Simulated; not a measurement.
# Cr2O8V2, PBE +U: a self-consistent calculation at fixed positions

Program: an electronic-structure code (development build), plane waves with its own PAW datasets. The cell matches entry 1537316 of the Crystallography Open Database, at 1.026 times its volume per atom.

## Input

Lengths are in Å, energies in eV and positions fractional. Keys for the starting density, mixing and convergence are left out.

```yaml
crystal:
  lattice:
    - [2.80750855, 4.13865485, 0.0]
    - [2.80750855, -4.13865485, 0.0]
    - [0.0, 0.0, -6.02747077]
  atoms:
    - { symbol: Cr, position: [0.0, 0.0, 0.0], spin: 3.0 }
    - { symbol: Cr, position: [0.0, 0.0, 0.5], spin: -3.0 }
    - { symbol: O, position: [0.241, 0.759, 0.974] }
    - { symbol: O, position: [0.759, 0.241, 0.474] }
    - { symbol: O, position: [0.759, 0.241, 0.026] }
    - { symbol: O, position: [0.241, 0.759, 0.526] }
    - { symbol: O, position: [0.726, 0.776, 0.75] }
    - { symbol: O, position: [0.274, 0.224, 0.25] }
    - { symbol: O, position: [0.776, 0.726, 0.25] }
    - { symbol: O, position: [0.224, 0.274, 0.75] }
    - { symbol: V, position: [0.355, 0.645, 0.75], spin: 2.0 }
    - { symbol: V, position: [0.645, 0.355, 0.25], spin: -2.0 }
kpoints:
  mp_grid: { grid: [4, 4, 3], shift: [0.0, 0.0, 0.0] }
magnetization:
  spin_polarized: true
scf:
  occupations: { method: gaussian, width: 0.19 }
hamiltonian:
  pseudopotentials: { kind: paw }
  xc: pbe
  hubbard:
    projectors: all-electron-ortho-atomic
    sites:
      - { species: Cr, l: d, u_eff: 4.86 }
      - { species: V, l: d, u_eff: 3.03 }
basis:
  ecutwfc: 420
```

## Result

- Free energy: -17113.8764 eV per cell, -1426.1564 eV per atom (its zero depends on the PAW datasets)
- Energy extrapolated to zero smearing: -17113.8764 eV per cell
- Valence electrons: 102
- k-points at the start of the run: 17
- Spin: collinear
- Total spin moment of the cell: about 0.0 μB

Electrons near each atom are the smooth valence density's integral over a sphere (radii in Å: Cr 1.40, O 0.95, V 1.40). The spheres may overlap, only waves up to 11 Å⁻¹ are summed, and the values aren't ionic charges. The spin moments are the program's own, from other spheres that don't overlap.

| Atom | Electrons | Spin moment, μB |
|---|---|---|
| Cr 1 | 13.53 | 2.52 |
| Cr 2 | 13.53 | -2.52 |
| O 3 | 5.77 | -0.03 |
| O 4 | 5.77 | 0.03 |
| O 5 | 5.77 | -0.03 |
| O 6 | 5.77 | 0.03 |
| O 7 | 5.79 | 0.00 |
| O 8 | 5.79 | 0.00 |
| O 9 | 5.79 | 0.00 |
| O 10 | 5.79 | 0.00 |
| V 11 | 15.16 | 0.00 |
| V 12 | 15.16 | 0.00 |

Long-wave Fourier components of the smooth valence density, as its integral over the cell times exp(-iG·r), in electrons:

| h k l | d, Å | Re | Im |
|---|---|---|---|
| 0 1 0 | 4.647 | 11.4 | 0.00 |
| 1 0 0 | 4.647 | 11.4 | 0.00 |
| 1 -1 0 | 4.139 | 15.7 | 0.00 |
| 0 1 1 | 3.680 | -17.7 | 0.00 |
| 0 1 -1 | 3.680 | 17.7 | 0.00 |
| 1 0 1 | 3.680 | 17.7 | 0.00 |
| 1 0 -1 | 3.680 | -17.7 | 0.00 |
| 1 -1 1 | 3.412 | -22.6 | 0.00 |
| 1 -1 -1 | 3.412 | 22.6 | 0.00 |
| 0 0 2 | 3.014 | 0.95 | 0.00 |
| 1 1 0 | 2.808 | 33.0 | 0.00 |
| 0 1 2 | 2.529 | 25.9 | 0.00 |
| 0 1 -2 | 2.529 | 25.9 | 0.00 |
| 1 0 2 | 2.529 | 25.9 | 0.00 |

This state isn't known to be the ground state.
